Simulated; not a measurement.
# O2Pa2Br6, PBE: a self-consistent calculation at fixed positions

Program: an electronic-structure code (development build), plane waves with its own PAW datasets. The cell is disordered. It was generated, and needn't be a real material.

## Input

Lengths are in Å, energies in eV and positions fractional. Keys for the starting density, mixing and convergence are left out.

```yaml
crystal:
  lattice:
    - [6.160074, -0.054594, 0.230827]
    - [-0.674601, 7.239248, -0.317324]
    - [1.689143, 0.32045, 7.009093]
  atoms:
    - { symbol: O, position: [0.467357, 0.295186, 0.139439] }
    - { symbol: O, position: [0.806225, 0.234507, 0.507588] }
    - { symbol: Pa, position: [0.224724, 0.425103, 0.644175] }
    - { symbol: Pa, position: [0.467186, 0.975198, 0.832172] }
    - { symbol: Br, position: [0.248429, 0.606687, 0.180167] }
    - { symbol: Br, position: [0.913604, 0.104243, 0.051598] }
    - { symbol: Br, position: [0.467559, 0.999251, 0.338874] }
    - { symbol: Br, position: [0.957817, 0.893117, 0.39006] }
    - { symbol: Br, position: [0.667349, 0.539421, 0.871039] }
    - { symbol: Br, position: [0.727591, 0.54604, 0.269611] }
kpoints:
  mp_grid: { grid: [3, 3, 3], shift: [0.0, 0.5, 0.0] }
magnetization:
  spin_polarized: false
scf:
  occupations: { method: gaussian, width: 0.0555 }
  lower_state_search: "off"
hamiltonian:
  pseudopotentials: { kind: paw }
  xc: pbe
basis:
  ecutwfc: 420
```

## Result

- Free energy: -45119.9316 eV per cell, -4511.9932 eV per atom (its zero depends on the PAW datasets)
- Energy extrapolated to zero smearing: -45119.9080 eV per cell
- Valence electrons: 80
- k-points at the start of the run: 14
- Spin: not polarised

Electrons near each atom are the smooth valence density's integral over a sphere (radii in Å: O 0.95, Pa 1.40, Br 1.40). The spheres may overlap, only waves up to 11 Å⁻¹ are summed, and the values aren't ionic charges.

| Atom | Electrons |
|---|---|
| O 1 | 5.27 |
| O 2 | 5.26 |
| Pa 3 | 9.41 |
| Pa 4 | 9.40 |
| Br 5 | 5.93 |
| Br 6 | 5.92 |
| Br 7 | 5.89 |
| Br 8 | 5.85 |
| Br 9 | 5.94 |
| Br 10 | 5.86 |

Long-wave Fourier components of the smooth valence density, as its integral over the cell times exp(-iG·r), in electrons:

| h k l | d, Å | Re | Im |
|---|---|---|---|
| 0 1 0 | 7.239 | -0.85 | -7.45 |
| 0 0 1 | 6.949 | 0.41 | -5.06 |
| 1 0 0 | 5.905 | -10.0 | 1.16 |
| 1 0 1 | 5.252 | -3.87 | -2.86 |
| 0 1 1 | 5.034 | 3.34 | 0.96 |
| 0 1 -1 | 4.992 | -1.82 | 2.38 |
| 1 -1 0 | 4.822 | -4.02 | 2.36 |
| 1 -1 1 | 4.431 | -5.21 | -7.26 |
| 1 1 0 | 4.364 | 0.36 | 3.97 |
| 1 1 1 | 4.090 | 5.73 | -12.9 |
| 1 0 -1 | 4.000 | -11.5 | 2.08 |
| 0 2 0 | 3.619 | 13.1 | 0.90 |
| 1 -1 -1 | 3.615 | 9.93 | -1.14 |
| 0 0 2 | 3.474 | -4.52 | 0.34 |

This state isn't known to be the ground state.
